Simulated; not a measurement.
# YW, a composed functional: a self-consistent calculation at fixed positions

Program: an electronic-structure code (development build), plane waves with its own PAW datasets. The cell is a known structure type with other elements put in, at an estimated volume. It was generated, and needn't be a real material.

## Input

Lengths are in Å, energies in eV and positions fractional. Keys for the starting density, mixing and convergence are left out.

```yaml
crystal:
  lattice:
    - [0.0, 2.643818, 2.643818]
    - [2.643818, 0.0, 2.643818]
    - [2.643818, 2.643818, 0.0]
  atoms:
    - { symbol: "Y", position: [0.0, 0.0, 0.0] }
    - { symbol: W, position: [0.5, 0.5, 0.5], spin: 1.0 }
kpoints:
  mp_grid: { grid: [4, 4, 4], shift: [0, 0, 0] }
magnetization:
  spin_polarized: true
scf:
  occupations: { method: fermi_dirac }
hamiltonian:
  pseudopotentials: { kind: paw }
  xc:
    exchange: pbe
    correlation: pbe
    exx: { coeff: 0.482, omega: 0.327 }
basis:
  ecutwfc: 420
```

## Result

The hybrid ran on the mesh above. Its free energy and density were then corrected to a 6×6×6 mesh, by adding the change that a PBE run showed between the two meshes.

- Free energy: -14234.3487 eV per cell, -7117.1743 eV per atom (its zero depends on the PAW datasets)
- Valence electrons: 25
- k-points at the start of the run: 8
- Spin: collinear, with every site's spin moment under 0.01 μB

Electrons near each atom are the smooth valence density's integral over a sphere (radii in Å: Y 1.40, W 1.40). The spheres may overlap, only waves up to 11 Å⁻¹ are summed, and the values aren't ionic charges.

| Atom | Electrons |
|---|---|
| Y 1 | 9.69 |
| W 2 | 12.73 |

Long-wave Fourier components of the smooth valence density, as its integral over the cell times exp(-iG·r), in electrons:

| h k l | d, Å | Re | Im |
|---|---|---|---|
| 0 0 1 | 3.053 | -2.07 | 0.00 |
| 0 1 0 | 3.053 | -2.07 | 0.00 |
| 1 0 0 | 3.053 | -2.07 | 0.00 |
| 1 1 1 | 3.053 | -2.07 | 0.00 |
| 0 1 1 | 2.644 | 10.7 | 0.00 |
| 1 0 1 | 2.644 | 10.7 | 0.00 |
| 1 1 0 | 2.644 | 10.7 | 0.00 |
| 0 1 -1 | 1.869 | 5.79 | 0.00 |
| 1 0 -1 | 1.869 | 5.79 | 0.00 |
| 1 1 2 | 1.869 | 5.79 | 0.00 |
| 1 2 1 | 1.869 | 5.79 | 0.00 |
| 1 -1 0 | 1.869 | 5.79 | 0.00 |
| 2 1 1 | 1.869 | 5.79 | 0.00 |
| 0 1 2 | 1.594 | -0.68 | 0.00 |

This state isn't known to be the ground state.
